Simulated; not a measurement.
# SCH4, PBE: a self-consistent calculation at fixed positions

Program: an electronic-structure code (development build), plane waves with its own PAW datasets. The system is an isolated atom, molecule or cluster in a periodic box.

## Input

Lengths are in Å, energies in eV and positions fractional. Keys for the starting density, mixing and convergence are left out.

```yaml
crystal:
  lattice:
    - [13.491498, 0.0, 0.0]
    - [0.0, 13.537103, 0.0]
    - [0.0, 0.0, 14.817523]
  atoms:
    - { symbol: S, position: [0.440549106, 0.518685102, 0.441809565] }
    - { symbol: C, position: [0.488467204, 0.490601825, 0.55902401] }
    - { symbol: H, position: [0.527877689, 0.522478581, 0.401124206] }
    - { symbol: H, position: [0.4978434, 0.560935057, 0.598875794] }
    - { symbol: H, position: [0.559450894, 0.447747452, 0.54682743] }
    - { symbol: H, position: [0.441944228, 0.439064943, 0.59193131] }
kpoints:
  mp_grid: { grid: [1, 1, 1], shift: [0.0, 0.0, 0.0] }
magnetization:
  spin_polarized: false
scf:
  occupations: { method: fixed }
  lower_state_search: "off"
hamiltonian:
  pseudopotentials: { kind: paw }
  xc: pbe
basis:
  ecutwfc: 420
```

## Result

- Free energy: -1217.0398 eV per cell, -202.8400 eV per atom (its zero depends on the PAW datasets)
- Valence electrons: 14
- k-points at the start of the run: 1
- Spin: not polarised

Electrons near each atom are the smooth valence density's integral over a sphere (radii in Å: S 1.32, C 1.06, H 0.66). The spheres may overlap, only waves up to 11 Å⁻¹ are summed, and the values aren't ionic charges.

| Atom | Electrons |
|---|---|
| S 1 | 5.58 |
| C 2 | 4.37 |
| H 3 | 0.78 |
| H 4 | 0.83 |
| H 5 | 0.82 |
| H 6 | 0.91 |

Long-wave Fourier components of the smooth valence density, as its integral over the cell times exp(-iG·r), in electrons:

| h k l | d, Å | Re | Im |
|---|---|---|---|
| 0 0 1 | 14.818 | -12.4 | 0.08 |
| 0 1 0 | 13.537 | -13.3 | 0.29 |
| 1 0 0 | 13.492 | -13.0 | -2.31 |
| 0 1 1 | 9.994 | 12.2 | -0.30 |
| 0 1 -1 | 9.994 | 11.3 | -0.17 |
| 1 0 1 | 9.976 | 11.0 | 1.85 |
| 1 0 -1 | 9.976 | 12.0 | 2.28 |
| 1 1 0 | 9.556 | 12.5 | 1.92 |
| 1 -1 0 | 9.556 | 12.1 | 2.45 |
| 1 1 1 | 8.031 | -11.1 | -1.64 |
| 1 1 -1 | 8.031 | -11.2 | -1.83 |
| 1 -1 1 | 8.031 | -9.87 | -1.86 |
| 1 -1 -1 | 8.031 | -11.6 | -2.45 |
| 0 0 2 | 7.409 | 8.37 | -0.19 |

This state isn't known to be the ground state.
